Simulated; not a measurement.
# Ba2Cu3Br2O4, PBE +U: a self-consistent calculation at fixed positions

Program: an electronic-structure code (development build), plane waves with its own PAW datasets. The cell matches entry 2002310 of the Crystallography Open Database, at 1.047 times its volume per atom.

## Input

Lengths are in Å, energies in eV and positions fractional. Keys for the starting density, mixing and convergence are left out.

```yaml
crystal:
  lattice:
    - [-2.81283162, 2.81283162, 7.39206058]
    - [2.81283162, -2.81283162, 7.39206058]
    - [2.81283162, 2.81283162, -7.39206058]
  atoms:
    - { symbol: Ba, position: [0.365, 0.365, 0.0] }
    - { symbol: Ba, position: [0.635, 0.635, 0.0] }
    - { symbol: Cu, position: [0.5, 0.0, 0.5], spin: -2.0 }
    - { symbol: Cu, position: [0.0, 0.5, 0.5], spin: 2.0 }
    - { symbol: Cu, position: [0.0, 0.0, 0.0], spin: 2.0 }
    - { symbol: Br, position: [0.75, 0.25, 0.5] }
    - { symbol: Br, position: [0.25, 0.75, 0.5] }
    - { symbol: O, position: [0.25, 0.25, 0.5] }
    - { symbol: O, position: [0.25, 0.75, 0.0] }
    - { symbol: O, position: [0.75, 0.75, 0.5] }
    - { symbol: O, position: [0.75, 0.25, 0.0] }
kpoints:
  mp_grid: { grid: [4, 4, 5], shift: [0.5, 0.5, 0.5] }
magnetization:
  spin_polarized: true
scf:
  occupations: { method: fermi_dirac, width: 0.0573 }
  lower_state_search: "off"
hamiltonian:
  pseudopotentials: { kind: paw }
  xc: pbe
  hubbard:
    projectors: all-electron-ortho-atomic
    sites: [{ species: Cu, l: d, u_eff: 3.66 }]
basis:
  ecutwfc: 420
```

## Result

- Free energy: -39614.5459 eV per cell, -3601.3224 eV per atom (its zero depends on the PAW datasets)
- Valence electrons: 115
- Spin: collinear
- Total spin moment of the cell: about 0.9 μB

Electrons near each atom are the smooth valence density's integral over a sphere (radii in Å: Ba 1.40, Cu 1.40, Br 1.40, O 0.95). The spheres may overlap, only waves up to 11 Å⁻¹ are summed, and the values aren't ionic charges. The spin moments are the program's own, from other spheres that don't overlap.

| Atom | Electrons | Spin moment, μB |
|---|---|---|
| Ba 1 | 7.36 | 0.01 |
| Ba 2 | 7.36 | 0.01 |
| Cu 3 | 18.81 | -0.45 |
| Cu 4 | 18.82 | 0.46 |
| Cu 5 | 18.80 | 0.57 |
| Br 6 | 6.11 | 0.00 |
| Br 7 | 6.11 | 0.00 |
| O 8 | 5.63 | 0.08 |
| O 9 | 5.63 | 0.08 |
| O 10 | 5.63 | 0.08 |
| O 11 | 5.63 | 0.08 |

Long-wave Fourier components of the smooth valence density, as its integral over the cell times exp(-iG·r), in electrons:

| h k l | d, Å | Re | Im |
|---|---|---|---|
| 1 1 -1 | 7.392 | 62.9 | 0.00 |
| 0 1 0 | 5.258 | 8.27 | 0.00 |
| 0 1 -1 | 5.258 | 8.27 | 0.00 |
| 1 0 0 | 5.258 | 8.27 | 0.00 |
| 1 0 -1 | 5.258 | 8.27 | 0.00 |
| 0 0 1 | 3.978 | -14.3 | 0.00 |
| 1 -1 0 | 3.978 | -14.3 | 0.00 |
| 1 2 -2 | 3.707 | 23.5 | 0.00 |
| 1 2 -1 | 3.707 | 23.5 | 0.00 |
| 2 1 -2 | 3.707 | 23.5 | 0.00 |
| 2 1 -1 | 3.707 | 23.5 | 0.00 |
| 2 2 -2 | 3.696 | 65.8 | 0.00 |
| 0 2 -1 | 3.503 | -8.98 | 0.00 |
| 1 1 0 | 3.503 | -8.98 | 0.00 |

This state isn't known to be the ground state.
